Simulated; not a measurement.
# Cl8Al6, r2SCAN: a self-consistent calculation at fixed positions

Program: an electronic-structure code (development build), plane waves with its own PAW datasets. The cell is a known structure type with other elements put in, at an estimated volume. It was generated, and needn't be a real material.

## Input

Lengths are in Å, energies in eV and positions fractional. Keys for the starting density, mixing and convergence are left out.

```yaml
crystal:
  lattice:
    - [-4.241921, 4.241921, 4.241921]
    - [4.241921, -4.241921, 4.241921]
    - [4.241921, 4.241921, -4.241921]
  atoms:
    - { symbol: Cl, position: [0.166, 0.166, 0.166] }
    - { symbol: Cl, position: [0.834, 0.5, 0.0] }
    - { symbol: Cl, position: [0.5, 0.0, 0.334] }
    - { symbol: Cl, position: [0.0, 0.834, 0.5] }
    - { symbol: Cl, position: [0.334, 0.5, 0.0] }
    - { symbol: Cl, position: [0.666, 0.666, 0.666] }
    - { symbol: Cl, position: [0.0, 0.334, 0.5] }
    - { symbol: Cl, position: [0.5, 0.0, 0.834] }
    - { symbol: Al, position: [0.25, 0.625, 0.375] }
    - { symbol: Al, position: [0.375, 0.25, 0.625] }
    - { symbol: Al, position: [0.75, 0.875, 0.125] }
    - { symbol: Al, position: [0.125, 0.75, 0.875] }
    - { symbol: Al, position: [0.625, 0.375, 0.25] }
    - { symbol: Al, position: [0.875, 0.125, 0.75] }
kpoints:
  mp_grid: { grid: [3, 3, 3], shift: [0.5, 0.5, 0.5] }
magnetization:
  spin_polarized: false
scf:
  occupations: { method: fermi_dirac, width: 0.0795 }
  lower_state_search: "off"
hamiltonian:
  pseudopotentials: { kind: paw }
  xc: r2scan
basis:
  ecutwfc: 500
```

## Result

- Free energy: -11916.1876 eV per cell, -851.1563 eV per atom (its zero depends on the PAW datasets)
- Energy extrapolated to zero smearing: -11916.1086 eV per cell
- Valence electrons: 74
- k-points at the start of the run: 4
- Spin: not polarised

Electrons near each atom are the smooth valence density's integral over a sphere (radii in Å: Cl 1.28, Al 1.40). The spheres may overlap, only waves up to 11 Å⁻¹ are summed, and the values aren't ionic charges.

| Atom | Electrons |
|---|---|
| Cl 1 | 6.20 |
| Cl 2 | 6.20 |
| Cl 3 | 6.20 |
| Cl 4 | 6.20 |
| Cl 5 | 6.20 |
| Cl 6 | 6.20 |
| Cl 7 | 6.20 |
| Cl 8 | 6.20 |
| Al 9 | 1.57 |
| Al 10 | 1.57 |
| Al 11 | 1.57 |
| Al 12 | 1.57 |
| Al 13 | 1.57 |
| Al 14 | 1.57 |

Long-wave Fourier components of the smooth valence density, as its integral over the cell times exp(-iG·r), in electrons:

| h k l | d, Å | Re | Im |
|---|---|---|---|
| 2 -1 -1 | 3.463 | 11.0 | -5.26 |
| 0 1 1 | 3.463 | -11.0 | -5.26 |
| 0 1 -2 | 3.463 | -11.0 | -5.26 |
| 0 2 -1 | 3.463 | 11.0 | -5.26 |
| 1 0 1 | 3.463 | -11.0 | -5.26 |
| 1 0 -2 | 3.463 | 11.0 | 5.26 |
| 1 1 0 | 3.463 | -11.0 | -5.26 |
| 1 1 -2 | 3.463 | 11.0 | 5.26 |
| 1 -2 0 | 3.463 | -11.0 | -5.26 |
| 1 -2 1 | 3.463 | 11.0 | 5.26 |
| 2 0 -1 | 3.463 | -11.0 | 5.26 |
| 2 -1 0 | 3.463 | 11.0 | -5.26 |
| 0 0 2 | 2.999 | 6.24 | 0.00 |
| 0 2 0 | 2.999 | 6.24 | 0.00 |

This state isn't known to be the ground state.
